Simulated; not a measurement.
# PtF6Zn, PBE: a self-consistent calculation at fixed positions

Program: an electronic-structure code (development build), plane waves with its own PAW datasets. The cell is a slab in vacuum. It was generated, and needn't be a real material.

## Input

Lengths are in Å, energies in eV and positions fractional. Keys for the starting density, mixing and convergence are left out.

```yaml
crystal:
  lattice:
    - [4.984575, 0.0, 0.0]
    - [0.725919, -7.511133, 0.0]
    - [0.0, 0.0, 20.6572226]
  atoms:
    - { symbol: Pt, position: [0.895976, 0.096705, 0.45866263] }
    - { symbol: F, position: [0.190442, 0.551349, 0.50411964] }
    - { symbol: F, position: [0.785871, 0.328751, 0.46127826] }
    - { symbol: F, position: [0.681225, 0.633135, 0.54133737] }
    - { symbol: F, position: [0.079096, 0.1373, 0.53555043] }
    - { symbol: F, position: [0.062372, 0.846323, 0.46601313] }
    - { symbol: F, position: [0.611975, 0.021501, 0.51234838] }
    - { symbol: Zn, position: [0.900351, 0.600311, 0.46278956] }
kpoints:
  mp_grid: { grid: [4, 3, 1], shift: [0.5, 0.5, 0.0] }
magnetization:
  spin_polarized: false
scf:
  occupations: { method: fermi_dirac }
hamiltonian:
  pseudopotentials: { kind: paw }
  xc: pbe
basis:
  ecutwfc: 420
efield:
  axis: 3
  dipole_correction: true
  amplitude: -0.095
```

## Result

- Free energy: -20681.7282 eV per cell, -2585.2160 eV per atom (its zero depends on the PAW datasets)
- Energy extrapolated to zero smearing: -20681.6252 eV per cell
- Valence electrons: 72
- k-points at the start of the run: 6
- Spin: not polarised

Electrons near each atom are the smooth valence density's integral over a sphere (radii in Å: Pt 1.40, F 0.96, Zn 1.40). The spheres may overlap, only waves up to 11 Å⁻¹ are summed, and the values aren't ionic charges.

| Atom | Electrons |
|---|---|
| Pt 1 | 17.49 |
| F 2 | 6.69 |
| F 3 | 6.80 |
| F 4 | 6.52 |
| F 5 | 6.61 |
| F 6 | 6.67 |
| F 7 | 6.58 |
| Zn 8 | 11.90 |

Long-wave Fourier components of the smooth valence density, as its integral over the cell times exp(-iG·r), in electrons:

| h k l | d, Å | Re | Im |
|---|---|---|---|
| 0 0 1 | 20.657 | -69.7 | -6.10 |
| 0 0 2 | 10.329 | 63.3 | 11.4 |
| 0 1 0 | 7.511 | 5.02 | -1.87 |
| 0 1 1 | 7.059 | -6.04 | 0.43 |
| 0 1 -1 | 7.059 | -3.51 | 2.94 |
| 0 0 3 | 6.886 | -53.4 | -15.4 |
| 0 1 2 | 6.075 | 6.37 | 1.07 |
| 0 1 -2 | 6.075 | 1.78 | -3.42 |
| 0 0 4 | 5.164 | 41.4 | 17.7 |
| 0 1 3 | 5.076 | -5.97 | -2.33 |
| 0 1 -3 | 5.076 | -0.17 | 3.22 |
| 1 0 0 | 4.962 | 27.3 | 19.2 |
| 1 0 1 | 4.824 | -22.7 | -24.5 |
| 1 0 -1 | 4.824 | -29.7 | -12.2 |

This state isn't known to be the ground state.
